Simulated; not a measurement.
# Mg15O16, PBE +U: a self-consistent calculation at fixed positions

Program: an electronic-structure code (development build), plane waves with its own PAW datasets. The cell is a crystal's, with a point defect. It was generated, and needn't be a real material. It carries a charge of -1 e.

## Input

Lengths are in Å, energies in eV and positions fractional. Keys for the starting density, mixing and convergence are left out.

```yaml
crystal:
  lattice:
    - [-4.18097435, 4.18097435, 4.18097435]
    - [4.18097435, -4.18097435, 4.18097435]
    - [4.18097435, 4.18097435, -4.18097435]
  atoms:
    - { symbol: Mg, position: [0.992877326, 0.25, 0.742877326] }
    - { symbol: Mg, position: [0.0, 0.5, 0.5] }
    - { symbol: Mg, position: [0.0, 0.75, 0.25] }
    - { symbol: Mg, position: [0.25, 0.992877326, 0.742877326] }
    - { symbol: Mg, position: [0.25, 0.25, 0.5] }
    - { symbol: Mg, position: [0.25, 0.507122674, 0.257122674] }
    - { symbol: Mg, position: [0.25, 0.75, 0.0] }
    - { symbol: Mg, position: [0.5, 0.0, 0.5] }
    - { symbol: Mg, position: [0.507122674, 0.25, 0.257122674] }
    - { symbol: Mg, position: [0.507122674, 0.507122674, 0.0] }
    - { symbol: Mg, position: [0.5, 0.75, 0.75] }
    - { symbol: Mg, position: [0.75, 0.0, 0.25] }
    - { symbol: Mg, position: [0.75, 0.25, 0.0] }
    - { symbol: Mg, position: [0.75, 0.5, 0.75] }
    - { symbol: Mg, position: [0.75, 0.75, 0.5] }
    - { symbol: O, position: [0.5, 0.5, 0.5] }
    - { symbol: O, position: [0.5, 0.75, 0.25] }
    - { symbol: O, position: [0.5, 0.0, 0.0] }
    - { symbol: O, position: [0.5, 0.25, 0.75] }
    - { symbol: O, position: [0.75, 0.5, 0.25] }
    - { symbol: O, position: [0.75, 0.75, 0.0] }
    - { symbol: O, position: [0.75, 0.0, 0.75] }
    - { symbol: O, position: [0.75, 0.25, 0.5] }
    - { symbol: O, position: [0.0, 0.5, 0.0] }
    - { symbol: O, position: [0.0, 0.75, 0.75] }
    - { symbol: O, position: [0.0, 0.0, 0.5] }
    - { symbol: O, position: [0.0, 0.25, 0.25] }
    - { symbol: O, position: [0.25, 0.5, 0.75] }
    - { symbol: O, position: [0.25, 0.75, 0.5] }
    - { symbol: O, position: [0.25, 0.0, 0.25] }
    - { symbol: O, position: [0.25, 0.25, 0.0], spin: 1.0 }
kpoints:
  mp_grid: { grid: [3, 3, 3], shift: [0.5, 0.5, 0.5] }
magnetization:
  spin_polarized: true
scf:
  occupations: { method: fermi_dirac, width: 0.0146 }
hamiltonian:
  pseudopotentials: { kind: paw }
  xc: pbe
  hubbard:
    projectors: all-electron-ortho-atomic
    sites: [{ species: O, l: p, u_eff: 6.44 }]
basis:
  ecutwfc: 420
total_charge: -1
```

## Result

- Free energy: -37943.9667 eV per cell, -1223.9989 eV per atom (its zero depends on the PAW datasets)
- Energy extrapolated to zero smearing: -37943.9667 eV per cell
- Valence electrons: 247
- k-points at the start of the run: 6
- Spin: collinear

Electrons near each atom are the smooth valence density's integral over a sphere (radii in Å: Mg 1.40, O 0.95). The spheres may overlap, only waves up to 11 Å⁻¹ are summed, and the values aren't ionic charges. The spin moments are the program's own, from other spheres that don't overlap.

| Atom | Electrons | Spin moment, μB |
|---|---|---|
| Mg 1 | 9.79 | 0.00 |
| Mg 2 | 9.84 | 0.00 |
| Mg 3 | 9.78 | 0.00 |
| Mg 4 | 9.79 | 0.00 |
| Mg 5 | 9.78 | 0.00 |
| Mg 6 | 9.79 | 0.00 |
| Mg 7 | 9.78 | 0.00 |
| Mg 8 | 9.84 | 0.00 |
| Mg 9 | 9.79 | 0.00 |
| Mg 10 | 9.80 | 0.01 |
| Mg 11 | 9.78 | 0.00 |
| Mg 12 | 9.78 | 0.00 |
| Mg 13 | 9.78 | 0.00 |
| Mg 14 | 9.78 | 0.00 |
| Mg 15 | 9.78 | 0.00 |
| O 16 | 5.89 | 0.00 |
| O 17 | 5.89 | 0.01 |
| O 18 | 5.89 | 0.00 |
| O 19 | 5.89 | 0.01 |
| O 20 | 5.89 | 0.01 |
| O 21 | 5.85 | 0.00 |
| O 22 | 5.84 | 0.01 |
| O 23 | 5.91 | 0.00 |
| O 24 | 5.89 | 0.00 |
| O 25 | 5.84 | 0.01 |
| O 26 | 5.89 | 0.00 |
| O 27 | 5.84 | 0.01 |
| O 28 | 5.89 | 0.01 |
| O 29 | 5.91 | 0.00 |
| O 30 | 5.84 | 0.01 |
| O 31 | 5.54 | 0.81 |

Long-wave Fourier components of the smooth valence density, as the integral over the cell of the density times exp(-iG·r), in electrons:

| h k l | d, Å | Re | Im |
|---|---|---|---|
| 0 0 1 | 5.913 | -10.5 | 0.00 |
| 0 1 0 | 5.913 | -8.50 | 1.53 |
| 0 1 -1 | 5.913 | -8.50 | 1.53 |
| 1 0 0 | 5.913 | -8.50 | 1.53 |
| 1 0 -1 | 5.913 | -8.50 | 1.53 |
| 1 -1 0 | 5.913 | -10.5 | 0.00 |
| 1 1 -1 | 4.181 | -7.51 | -0.74 |
| 1 -1 1 | 4.181 | -8.16 | 0.00 |
| 1 -1 -1 | 4.181 | -8.16 | 0.00 |
| 0 2 -1 | 3.414 | -5.94 | -0.69 |
| 1 1 0 | 3.414 | -5.94 | -0.69 |
| 1 1 -2 | 3.414 | -5.94 | -0.69 |
| 2 0 -1 | 3.414 | -5.94 | -0.69 |
| 2 -1 0 | 3.414 | -7.53 | 1.35 |

This state isn't known to be the ground state.
